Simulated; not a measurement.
# Sb4Ag2Ce2, r2SCAN +U: a self-consistent calculation at fixed positions

Program: an electronic-structure code (development build), plane waves with its own PAW datasets. The cell is strained, with displaced atoms. It was generated, and needn't be a real material.

## Input

Lengths are in Å, energies in eV and positions fractional. Keys for the starting density, mixing and convergence are left out.

```yaml
crystal:
  lattice:
    - [4.348612, 0.115677, -0.080678]
    - [0.115677, 4.387598, 0.008621]
    - [-0.198214, 0.021181, 10.96111]
  atoms:
    - { symbol: Sb, position: [0.753316, 0.290183, 0.989586] }
    - { symbol: Sb, position: [0.204535, 0.786945, 0.053495] }
    - { symbol: Ag, position: [0.861083, 0.359851, 0.49494] }
    - { symbol: Ag, position: [0.309588, 0.75494, 0.486706] }
    - { symbol: Sb, position: [0.230231, 0.180255, 0.705813] }
    - { symbol: Sb, position: [0.792499, 0.721588, 0.30197] }
    - { symbol: Ce, position: [0.288272, 0.31727, 0.220036], spin: 1.0 }
    - { symbol: Ce, position: [0.74606, 0.792224, 0.751861], spin: -1.0 }
kpoints:
  mp_grid: { grid: [4, 4, 2], shift: [0.5, 0.0, 0.0] }
magnetization:
  spin_polarized: true
scf:
  occupations: { method: fermi_dirac }
hamiltonian:
  pseudopotentials: { kind: paw }
  xc: r2scan
  hubbard:
    projectors: all-electron-ortho-atomic
    sites: [{ species: Ce, l: f, u_eff: 6.99 }]
basis:
  ecutwfc: 500
```

## Result

- Free energy: -54385.5428 eV per cell, -6798.1928 eV per atom (its zero depends on the PAW datasets)
- Energy extrapolated to zero smearing: -54385.5130 eV per cell
- Valence electrons: 122
- k-points at the start of the run: 16
- Spin: collinear
- Total spin moment of the cell: about 0.0 μB

Electrons near each atom are the smooth valence density's integral over a sphere (radii in Å: Sb 1.40, Ag 1.40, Ce 1.40). The spheres may overlap, only waves up to 11 Å⁻¹ are summed, and the values aren't ionic charges. The spin moments are the program's own, from other spheres that don't overlap.

| Atom | Electrons | Spin moment, μB |
|---|---|---|
| Sb 1 | 13.11 | 0.00 |
| Sb 2 | 13.25 | 0.00 |
| Ag 3 | 18.10 | 0.00 |
| Ag 4 | 18.03 | 0.00 |
| Sb 5 | 13.35 | 0.01 |
| Sb 6 | 13.31 | -0.01 |
| Ce 7 | 9.50 | 0.98 |
| Ce 8 | 9.37 | -0.99 |

Long-wave Fourier components of the smooth valence density, as its integral over the cell times exp(-iG·r), in electrons:

| h k l | d, Å | Re | Im |
|---|---|---|---|
| 0 0 1 | 10.955 | -15.2 | -5.50 |
| 0 0 2 | 5.478 | 17.7 | -4.35 |
| 0 1 0 | 4.383 | -7.89 | 4.84 |
| 1 0 0 | 4.342 | 10.2 | -2.29 |
| 1 0 -1 | 4.088 | -4.93 | 2.70 |
| 0 1 1 | 4.077 | 19.9 | 4.46 |
| 0 1 -1 | 4.062 | -4.74 | -16.0 |
| 1 0 1 | 3.986 | -0.26 | 0.98 |
| 0 0 3 | 3.652 | 0.18 | -13.7 |
| 1 0 -2 | 3.465 | 23.5 | 1.00 |
| 0 1 2 | 3.431 | -17.6 | -4.30 |
| 0 1 -2 | 3.413 | -3.45 | 4.93 |
| 1 0 2 | 3.343 | -14.1 | -0.01 |
| 1 1 0 | 3.170 | 6.88 | -20.0 |

This state isn't known to be the ground state. An open f shell has many self-consistent states, and a run often ends in a higher one.
